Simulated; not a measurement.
# Li4Co4O8, PBE: a self-consistent calculation at fixed positions

Program: an electronic-structure code (development build), plane waves with its own PAW datasets. The cell is strained, with displaced atoms. It was generated, and needn't be a real material.

## Input

Lengths are in Å, energies in eV and positions fractional. Keys for the starting density, mixing and convergence are left out.

```yaml
crystal:
  lattice:
    - [2.869678, 4.965209, -0.009143]
    - [-2.928442, 4.999136, -0.008289]
    - [0.009083, -1.669097, 4.676073]
  atoms:
    - { symbol: Li, position: [0.015904, 0.013324, 0.042931] }
    - { symbol: Li, position: [0.01664, 0.509793, 0.007396] }
    - { symbol: Li, position: [0.551577, 0.988727, 0.031696] }
    - { symbol: Li, position: [0.493758, 0.513152, 0.963855] }
    - { symbol: Co, position: [0.295875, 0.218203, 0.490492], spin: 3.0 }
    - { symbol: Co, position: [0.225686, 0.76155, 0.548246], spin: -3.0 }
    - { symbol: Co, position: [0.734159, 0.26182, 0.515186], spin: 3.0 }
    - { symbol: Co, position: [0.728968, 0.776679, 0.478994], spin: -3.0 }
    - { symbol: O, position: [0.171814, 0.08025, 0.698315] }
    - { symbol: O, position: [0.136624, 0.619203, 0.773732] }
    - { symbol: O, position: [0.581429, 0.109564, 0.67414] }
    - { symbol: O, position: [0.634732, 0.630486, 0.68789] }
    - { symbol: O, position: [0.37352, 0.404038, 0.281833] }
    - { symbol: O, position: [0.403784, 0.861972, 0.285332] }
    - { symbol: O, position: [0.884992, 0.39141, 0.285983] }
    - { symbol: O, position: [0.913321, 0.892961, 0.264012] }
kpoints:
  mp_grid: { grid: [4, 4, 4], shift: [0.5, 0.5, 0.0] }
magnetization:
  spin_polarized: true
scf:
  occupations: { method: gaussian, width: 0.0169 }
hamiltonian:
  pseudopotentials: { kind: paw }
  xc: pbe
basis:
  ecutwfc: 420
```

## Result

- Free energy: -25861.0666 eV per cell, -1616.3167 eV per atom (its zero depends on the PAW datasets)
- Energy extrapolated to zero smearing: -25861.0666 eV per cell
- Valence electrons: 128
- k-points at the start of the run: 32
- Spin: collinear
- Total spin moment of the cell: about 0.0 μB

Electrons near each atom are the smooth valence density's integral over a sphere (radii in Å: Li 1.40, Co 1.39, O 0.95). The spheres may overlap, only waves up to 11 Å⁻¹ are summed, and the values aren't ionic charges. The spin moments are the program's own, from other spheres that don't overlap.

| Atom | Electrons | Spin moment, μB |
|---|---|---|
| Li 1 | 3.64 | 0.00 |
| Li 2 | 3.52 | 0.00 |
| Li 3 | 3.36 | 0.00 |
| Li 4 | 3.52 | 0.00 |
| Co 5 | 18.73 | 0.00 |
| Co 6 | 18.09 | -0.01 |
| Co 7 | 17.33 | 0.00 |
| Co 8 | 18.26 | 0.02 |
| O 9 | 5.76 | 0.01 |
| O 10 | 5.67 | -0.03 |
| O 11 | 6.03 | 0.00 |
| O 12 | 5.70 | -0.06 |
| O 13 | 5.68 | -0.01 |
| O 14 | 5.76 | 0.03 |
| O 15 | 5.64 | 0.00 |
| O 16 | 5.71 | 0.04 |

Long-wave Fourier components of the smooth valence density, as its integral over the cell times exp(-iG·r), in electrons:

| h k l | d, Å | Re | Im |
|---|---|---|---|
| 0 1 0 | 4.956 | 5.62 | 3.02 |
| 1 0 0 | 4.907 | -6.95 | -1.97 |
| 1 1 0 | 4.689 | -0.86 | 3.16 |
| 0 0 1 | 4.673 | -57.9 | 1.25 |
| 1 1 -1 | 4.068 | 1.63 | -5.11 |
| 0 1 -1 | 3.750 | -4.18 | 2.51 |
| 1 0 -1 | 3.730 | 2.80 | -0.55 |
| 0 1 1 | 3.133 | -8.68 | 2.18 |
| 1 0 1 | 3.119 | 13.2 | -3.64 |
| 1 -1 0 | 2.899 | -1.98 | -7.58 |
| 1 1 1 | 2.862 | 1.26 | 4.82 |
| 1 2 -1 | 2.769 | 4.27 | 0.24 |
| 1 2 0 | 2.764 | -3.69 | 0.56 |
| 2 1 -1 | 2.744 | -9.44 | 1.60 |

This state isn't known to be the ground state.
